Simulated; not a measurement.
# Bi4S7Hg, r2SCAN: a self-consistent calculation at fixed positions

Program: an electronic-structure code (development build), plane waves with its own PAW datasets. The cell is a crystal's, with a point defect. It was generated, and needn't be a real material.

## Input

Lengths are in Å, energies in eV and positions fractional. Keys for the starting density, mixing and convergence are left out.

```yaml
crystal:
  lattice:
    - [0.094002, 4.00663, 0.046656]
    - [6.520301, -1.850402, -0.017125]
    - [3.053199, -0.063108, -11.735888]
  atoms:
    - { symbol: Bi, position: [0.075652, 0.250726, 0.060513] }
    - { symbol: S, position: [0.854904, 0.732621, 0.943341] }
    - { symbol: Bi, position: [0.298763, 0.597416, 0.37326] }
    - { symbol: Bi, position: [0.678301, 0.393063, 0.662978] }
    - { symbol: Hg, position: [0.00135, 0.996242, 0.502834] }
    - { symbol: S, position: [0.976739, 0.925452, 0.30406] }
    - { symbol: S, position: [0.003394, 0.030767, 0.71669] }
    - { symbol: S, position: [0.290324, 0.522105, 0.846012] }
    - { symbol: Bi, position: [0.676302, 0.467618, 0.14975] }
    - { symbol: S, position: [0.404316, 0.740502, 0.540002] }
    - { symbol: S, position: [0.691703, 0.305546, 0.436443] }
    - { symbol: S, position: [0.46861, 0.022059, 0.004777] }
kpoints:
  mp_grid: { grid: [5, 3, 2], shift: [0.5, 0.0, 0.5] }
magnetization:
  spin_polarized: false
scf:
  occupations: { method: fermi_dirac, width: 0.0546 }
hamiltonian:
  pseudopotentials: { kind: paw }
  xc: r2scan
total_charge: -2
basis:
  ecutwfc: 500
```

## Result

- Free energy: -69794.1399 eV per cell, -5816.1783 eV per atom (its zero depends on the PAW datasets)
- Energy extrapolated to zero smearing: -69794.1220 eV per cell
- Valence electrons: 124
- k-points at the start of the run: 15
- Spin: not polarised

Electrons near each atom are the smooth valence density's integral over a sphere (radii in Å: Bi 1.40, S 1.32, Hg 1.40). The spheres may overlap, only waves up to 11 Å⁻¹ are summed, and the values aren't ionic charges.

| Atom | Electrons |
|---|---|
| Bi 1 | 12.91 |
| S 2 | 5.07 |
| Bi 3 | 12.83 |
| Bi 4 | 12.60 |
| Hg 5 | 18.68 |
| S 6 | 5.30 |
| S 7 | 5.14 |
| S 8 | 5.12 |
| Bi 9 | 13.02 |
| S 10 | 5.51 |
| S 11 | 5.39 |
| S 12 | 5.22 |

Long-wave Fourier components of the smooth valence density, as its integral over the cell times exp(-iG·r), in electrons:

| h k l | d, Å | Re | Im |
|---|---|---|---|
| 0 0 1 | 11.736 | -14.5 | -8.52 |
| 0 1 0 | 6.351 | -7.92 | -8.75 |
| 0 1 1 | 6.286 | -8.97 | -5.20 |
| 0 0 2 | 5.868 | 22.7 | -9.76 |
| 0 1 -1 | 5.077 | -13.9 | -16.0 |
| 0 1 2 | 4.979 | -1.39 | 2.37 |
| 0 0 3 | 3.912 | -0.09 | -15.6 |
| 1 0 0 | 3.875 | 12.5 | 4.07 |
| 0 1 -2 | 3.854 | 38.7 | -4.75 |
| 0 1 3 | 3.783 | -21.9 | 2.91 |
| 1 -1 0 | 3.763 | 18.2 | -1.37 |
| 1 0 1 | 3.740 | -9.18 | 0.82 |
| 1 -1 -1 | 3.688 | -9.02 | 0.35 |
| 1 0 -1 | 3.621 | -0.75 | 2.48 |

This state isn't known to be the ground state.
